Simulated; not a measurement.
# Si2O6Na4, a composed functional: a self-consistent calculation at fixed positions

Program: an electronic-structure code (development build), plane waves with its own PAW datasets. The cell is a slab in vacuum. It was generated, and needn't be a real material.

## Input

Lengths are in Å, energies in eV and positions fractional. Keys for the starting density, mixing and convergence are left out.

```yaml
crystal:
  lattice:
    - [5.924347, 0.0, 0.0]
    - [-2.956679, -5.176428, 0.0]
    - [0.0, 0.0, 16.397983]
  atoms:
    - { symbol: Si, position: [0.988515, 0.149929, 0.046314] }
    - { symbol: Si, position: [0.969031, 0.826545, 0.193237] }
    - { symbol: O, position: [0.242928, 0.419559, 0.067338] }
    - { symbol: O, position: [0.740361, 0.581787, 0.202916] }
    - { symbol: O, position: [0.737311, 0.155839, 0.063302] }
    - { symbol: O, position: [0.279842, 0.85979, 0.21335] }
    - { symbol: Na, position: [0.334142, 0.521901, 0.205365] }
    - { symbol: Na, position: [0.659757, 0.496462, 0.068822] }
    - { symbol: Na, position: [0.686304, 0.178717, 0.211831] }
    - { symbol: Na, position: [0.325701, 0.806361, 0.070362] }
    - { symbol: O, position: [0.999369, 0.076302, 0.244814] }
    - { symbol: O, position: [0.988186, 0.907056, 0.098592] }
kpoints:
  mp_grid: { grid: [4, 4, 1], shift: [0.0, 0.5, 0.0] }
magnetization:
  spin_polarized: false
scf:
  occupations: { method: cold, width: 0.0324 }
  lower_state_search: "off"
hamiltonian:
  pseudopotentials: { kind: paw }
  xc:
    exchange: { pbe: { weight: 1.0, kappa: 0.872, mu: 0.1767 } }
    correlation: pbe
basis:
  ecutwfc: 420
```

## Result

- Free energy: -10575.3037 eV per cell, -881.2753 eV per atom (its zero depends on the PAW datasets)
- Energy extrapolated to zero smearing: -10575.3049 eV per cell
- Valence electrons: 80
- k-points at the start of the run: 8
- Spin: not polarised

Electrons near each atom are the smooth valence density's integral over a sphere (radii in Å: Si 1.40, O 0.95, Na 1.40). The spheres may overlap, only waves up to 11 Å⁻¹ are summed, and the values aren't ionic charges.

| Atom | Electrons |
|---|---|
| Si 1 | 6.44 |
| Si 2 | 7.91 |
| O 3 | 5.79 |
| O 4 | 5.99 |
| O 5 | 5.83 |
| O 6 | 5.66 |
| Na 7 | 8.45 |
| Na 8 | 8.48 |
| Na 9 | 8.45 |
| Na 10 | 8.51 |
| O 11 | 5.70 |
| O 12 | 5.96 |

Long-wave Fourier components of the smooth valence density, as its integral over the cell times exp(-iG·r), in electrons:

| h k l | d, Å | Re | Im |
|---|---|---|---|
| 0 0 1 | 16.398 | 44.5 | -55.2 |
| 0 0 2 | 8.199 | -9.92 | -45.7 |
| 0 0 3 | 5.466 | -14.2 | -7.23 |
| 0 1 0 | 5.176 | -0.42 | 1.52 |
| 1 0 0 | 5.144 | -0.57 | 1.17 |
| 1 -1 0 | 5.140 | -0.30 | 2.31 |
| 0 1 1 | 4.936 | -0.89 | 0.56 |
| 0 1 -1 | 4.936 | -4.43 | 2.20 |
| 1 0 1 | 4.908 | -1.00 | 0.49 |
| 1 0 -1 | 4.908 | -2.65 | 0.71 |
| 1 -1 1 | 4.904 | -0.39 | 0.78 |
| 1 -1 -1 | 4.904 | -1.93 | 1.52 |
| 0 1 2 | 4.377 | 0.73 | 2.43 |
| 0 1 -2 | 4.377 | -6.98 | -3.57 |

This state isn't known to be the ground state.
